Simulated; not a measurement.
# Ba2CoClB2, r2SCAN: a self-consistent calculation at fixed positions

Program: an electronic-structure code (development build), plane waves with its own PAW datasets. The cell is a known structure type with other elements put in, at an estimated volume. It was generated, and needn't be a real material.

## Input

Lengths are in Å, energies in eV and positions fractional. Keys for the starting density, mixing and convergence are left out.

```yaml
crystal:
  lattice:
    - [2.12212945, 3.67563381, 0.0]
    - [-2.12212945, 3.67563381, 0.0]
    - [0.0, -2.4504222, 9.47924094]
  atoms:
    - { symbol: Ba, position: [0.255, 0.255, 0.765] }
    - { symbol: Ba, position: [0.745, 0.745, 0.235] }
    - { symbol: Co, position: [0.5, 0.5, 0.5] }
    - { symbol: Cl, position: [0.0, 0.0, 0.0] }
    - { symbol: B, position: [0.437, 0.437, 0.311] }
    - { symbol: B, position: [0.563, 0.563, 0.689] }
kpoints:
  mp_grid: { grid: [5, 5, 2], shift: [0.5, 0.5, 0.0] }
magnetization:
  spin_polarized: false
scf:
  occupations: { method: fermi_dirac }
  lower_state_search: "off"
hamiltonian:
  pseudopotentials: { kind: paw }
  xc: r2scan
basis:
  ecutwfc: 500
```

## Result

- Free energy: -18454.0428 eV per cell, -3075.6738 eV per atom (its zero depends on the PAW datasets)
- Energy extrapolated to zero smearing: -18453.9230 eV per cell
- Valence electrons: 50
- k-points at the start of the run: 18
- Spin: not polarised

Electrons near each atom are the smooth valence density's integral over a sphere (radii in Å: Ba 1.40, Co 1.39, Cl 1.28, B 1.15). The spheres may overlap, only waves up to 11 Å⁻¹ are summed, and the values aren't ionic charges.

| Atom | Electrons |
|---|---|
| Ba 1 | 7.50 |
| Ba 2 | 7.50 |
| Co 3 | 16.96 |
| Cl 4 | 6.24 |
| B 5 | 2.89 |
| B 6 | 2.89 |

Long-wave Fourier components of the smooth valence density, as its integral over the cell times exp(-iG·r), in electrons:

| h k l | d, Å | Re | Im |
|---|---|---|---|
| 0 0 1 | 9.479 | -10.4 | 0.00 |
| 0 0 2 | 4.740 | 4.95 | 0.00 |
| 0 1 0 | 3.645 | -12.9 | 0.00 |
| 1 0 0 | 3.645 | -12.9 | 0.00 |
| 1 1 -1 | 3.645 | -12.9 | 0.00 |
| 0 1 -1 | 3.559 | 11.5 | 0.00 |
| 1 0 -1 | 3.559 | 11.5 | 0.00 |
| 1 1 0 | 3.559 | 11.5 | 0.00 |
| 0 1 1 | 3.265 | 24.8 | 0.00 |
| 1 0 1 | 3.265 | 24.8 | 0.00 |
| 1 1 -2 | 3.265 | 24.8 | 0.00 |
| 0 0 3 | 3.160 | -8.51 | 0.00 |
| 0 1 -2 | 3.087 | -9.01 | 0.00 |
| 1 0 -2 | 3.087 | -9.01 | 0.00 |

This state isn't known to be the ground state.
